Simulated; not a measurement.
# IInNi4, PBE: a self-consistent calculation at fixed positions

Program: an electronic-structure code (development build), plane waves with its own PAW datasets. The cell is a known structure type with other elements put in, at an estimated volume. It was generated, and needn't be a real material.

## Input

Lengths are in Å, energies in eV and positions fractional. Keys for the starting density, mixing and convergence are left out.

```yaml
crystal:
  lattice:
    - [0.0, 3.770257, 3.770257]
    - [3.770257, 0.0, 3.770257]
    - [3.770257, 3.770257, 0.0]
  atoms:
    - { symbol: I, position: [0.75, 0.75, 0.75] }
    - { symbol: In, position: [0.0, 0.0, 0.0] }
    - { symbol: Ni, position: [0.37437, 0.37437, 0.37437] }
    - { symbol: Ni, position: [0.87689, 0.37437, 0.37437] }
    - { symbol: Ni, position: [0.37437, 0.37437, 0.87689] }
    - { symbol: Ni, position: [0.37437, 0.87689, 0.37437] }
kpoints:
  mp_grid: { grid: [4, 4, 4], shift: [0.0, 0.0, 0.0] }
magnetization:
  spin_polarized: false
scf:
  occupations: { method: fermi_dirac, width: 0.076 }
  lower_state_search: "off"
hamiltonian:
  pseudopotentials: { kind: paw }
  xc: pbe
basis:
  ecutwfc: 420
```

## Result

- Free energy: -36466.4764 eV per cell, -6077.7461 eV per atom (its zero depends on the PAW datasets)
- Energy extrapolated to zero smearing: -36466.3682 eV per cell
- Valence electrons: 102
- k-points at the start of the run: 8
- Spin: not polarised

Electrons near each atom are the smooth valence density's integral over a sphere (radii in Å: I 1.40, In 1.40, Ni 1.38). The spheres may overlap, only waves up to 11 Å⁻¹ are summed, and the values aren't ionic charges.

| Atom | Electrons |
|---|---|
| I 1 | 15.07 |
| In 2 | 11.45 |
| Ni 3 | 17.33 |
| Ni 4 | 17.33 |
| Ni 5 | 17.33 |
| Ni 6 | 17.33 |

Long-wave Fourier components of the smooth valence density, as its integral over the cell times exp(-iG·r), in electrons:

| h k l | d, Å | Re | Im |
|---|---|---|---|
| 0 1 0 | 4.354 | -12.1 | -9.50 |
| 1 0 0 | 4.354 | -12.1 | -9.50 |
| 0 0 1 | 4.354 | -12.1 | -9.50 |
| 1 1 1 | 4.354 | -12.1 | 9.50 |
| 1 1 0 | 3.770 | -3.42 | 0.00 |
| 0 1 1 | 3.770 | -3.42 | 0.00 |
| 1 0 1 | 3.770 | -3.42 | 0.00 |
| 0 1 -1 | 2.666 | 15.8 | 0.00 |
| 1 0 -1 | 2.666 | 15.8 | 0.00 |
| 1 2 1 | 2.666 | 15.8 | 0.00 |
| 1 -1 0 | 2.666 | 15.8 | 0.00 |
| 2 1 1 | 2.666 | 15.8 | 0.00 |
| 1 1 2 | 2.666 | 15.8 | 0.00 |
| 0 2 1 | 2.274 | 22.0 | -23.9 |

This state isn't known to be the ground state.
